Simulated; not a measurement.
# O4Yb2H2, PBE: a self-consistent calculation at fixed positions

Program: an electronic-structure code (development build), plane waves with its own PAW datasets. The cell matches entry 2107102 of the Crystallography Open Database, at 0.980 times its volume per atom.

## Input

Lengths are in Å, energies in eV and positions fractional. Keys for the starting density, mixing and convergence are left out.

```yaml
crystal:
  lattice:
    - [5.830428, 0.0, 0.0]
    - [0.0, 3.555866, 0.0]
    - [-1.401786, 0.0, 4.002862]
  atoms:
    - { symbol: O, position: [0.571, 0.75, 0.755] }
    - { symbol: O, position: [0.429, 0.25, 0.245] }
    - { symbol: Yb, position: [0.1918, 0.75, 0.331] }
    - { symbol: Yb, position: [0.8082, 0.25, 0.669] }
    - { symbol: O, position: [0.058, 0.75, 0.771] }
    - { symbol: O, position: [0.942, 0.25, 0.229] }
    - { symbol: H, position: [0.582, 0.75, 0.988] }
    - { symbol: H, position: [0.418, 0.25, 0.012] }
kpoints:
  mp_grid: { grid: [3, 5, 5], shift: [0.0, 0.5, 0.0] }
magnetization:
  spin_polarized: false
scf:
  occupations: { method: fermi_dirac }
  lower_state_search: "off"
hamiltonian:
  pseudopotentials: { kind: paw }
  xc: pbe
basis:
  ecutwfc: 420
```

## Result

- Free energy: -29899.4051 eV per cell, -3737.4256 eV per atom (its zero depends on the PAW datasets)
- Energy extrapolated to zero smearing: -29899.1696 eV per cell
- Valence electrons: 74
- k-points at the start of the run: 24
- Spin: not polarised

Electrons near each atom are the smooth valence density's integral over a sphere (radii in Å: O 0.95, Yb 1.40, H 0.66). The spheres may overlap, only waves up to 11 Å⁻¹ are summed, and the values aren't ionic charges.

| Atom | Electrons |
|---|---|
| O 1 | 5.88 |
| O 2 | 5.88 |
| Yb 3 | 22.19 |
| Yb 4 | 22.19 |
| O 5 | 5.71 |
| O 6 | 5.71 |
| H 7 | 1.06 |
| H 8 | 1.06 |

Long-wave Fourier components of the smooth valence density, as its integral over the cell times exp(-iG·r), in electrons:

| h k l | d, Å | Re | Im |
|---|---|---|---|
| 1 0 0 | 5.503 | 14.0 | 0.00 |
| 0 0 1 | 4.003 | -15.3 | 0.00 |
| 1 0 -1 | 3.910 | 24.7 | 0.00 |
| 1 1 0 | 2.987 | 29.4 | 0.00 |
| 1 -1 0 | 2.987 | -29.4 | 0.00 |
| 1 0 1 | 2.823 | -32.0 | 0.00 |
| 2 0 0 | 2.751 | -10.8 | 0.00 |
| 2 0 -1 | 2.727 | 18.3 | 0.00 |
| 0 1 1 | 2.658 | 9.64 | 0.00 |
| 0 1 -1 | 2.658 | -9.64 | 0.00 |
| 1 1 -1 | 2.631 | -23.2 | 0.00 |
| 1 -1 -1 | 2.631 | 23.2 | 0.00 |
| 1 1 1 | 2.211 | -3.99 | 0.00 |
| 1 -1 1 | 2.211 | 3.99 | 0.00 |

This state isn't known to be the ground state.
